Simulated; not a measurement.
# YLaC4, PBE: a self-consistent calculation at fixed positions

Program: an electronic-structure code (development build), plane waves with its own PAW datasets. The cell is a crystal's, with a point defect. It was generated, and needn't be a real material.

## Input

Lengths are in Å, energies in eV and positions fractional. Keys for the starting density, mixing and convergence are left out.

```yaml
crystal:
  lattice:
    - [-1.901855, 5.675338, 3.166406]
    - [3.73848, -0.026002, 0.007592]
    - [1.849851, 1.866136, -3.151596]
  atoms:
    - { symbol: "Y", position: [0.985681, 0.978422, 0.025794] }
    - { symbol: La, position: [0.490759, 0.988425, 0.490604] }
    - { symbol: C, position: [0.195327, 0.372253, 0.40625] }
    - { symbol: C, position: [0.688161, 0.358625, 0.884045] }
    - { symbol: C, position: [0.306712, 0.627824, 0.067644] }
    - { symbol: C, position: [0.803768, 0.599376, 0.600186] }
kpoints:
  mp_grid: { grid: [3, 6, 5], shift: [0.5, 0.5, 0.0] }
magnetization:
  spin_polarized: false
scf:
  occupations: { method: fermi_dirac }
  lower_state_search: "off"
hamiltonian:
  pseudopotentials: { kind: paw }
  xc: pbe
basis:
  ecutwfc: 420
```

## Result

- Free energy: -11102.6905 eV per cell, -1850.4484 eV per atom (its zero depends on the PAW datasets)
- Energy extrapolated to zero smearing: -11102.6578 eV per cell
- Valence electrons: 38
- k-points at the start of the run: 45
- Spin: not polarised

Electrons near each atom are the smooth valence density's integral over a sphere (radii in Å: Y 1.40, La 1.40, C 1.06). The spheres may overlap, only waves up to 11 Å⁻¹ are summed, and the values aren't ionic charges.

| Atom | Electrons |
|---|---|
| Y 1 | 8.85 |
| La 2 | 8.37 |
| C 3 | 3.94 |
| C 4 | 4.30 |
| C 5 | 3.98 |
| C 6 | 4.28 |

Long-wave Fourier components of the smooth valence density, as its integral over the cell times exp(-iG·r), in electrons:

| h k l | d, Å | Re | Im |
|---|---|---|---|
| 1 0 0 | 6.487 | 0.18 | 0.26 |
| 0 0 1 | 3.671 | 0.93 | -0.50 |
| 1 -1 0 | 3.256 | 0.61 | -0.33 |
| 2 0 0 | 3.243 | 2.49 | 1.41 |
| 1 0 1 | 3.232 | 1.97 | -0.50 |
| 0 1 0 | 3.223 | 3.04 | 0.61 |
| 0 1 1 | 3.217 | 1.69 | -0.88 |
| 1 -1 -1 | 3.212 | 1.57 | 1.40 |
| 1 0 -1 | 3.159 | 11.6 | 1.29 |
| 2 -1 0 | 2.673 | 16.3 | -0.06 |
| 1 1 1 | 2.636 | 15.6 | 2.02 |
| 2 -1 -1 | 2.628 | 1.09 | 0.61 |
| 1 1 0 | 2.620 | 1.51 | 0.46 |
| 2 0 1 | 2.463 | 1.56 | -0.67 |

This state isn't known to be the ground state.
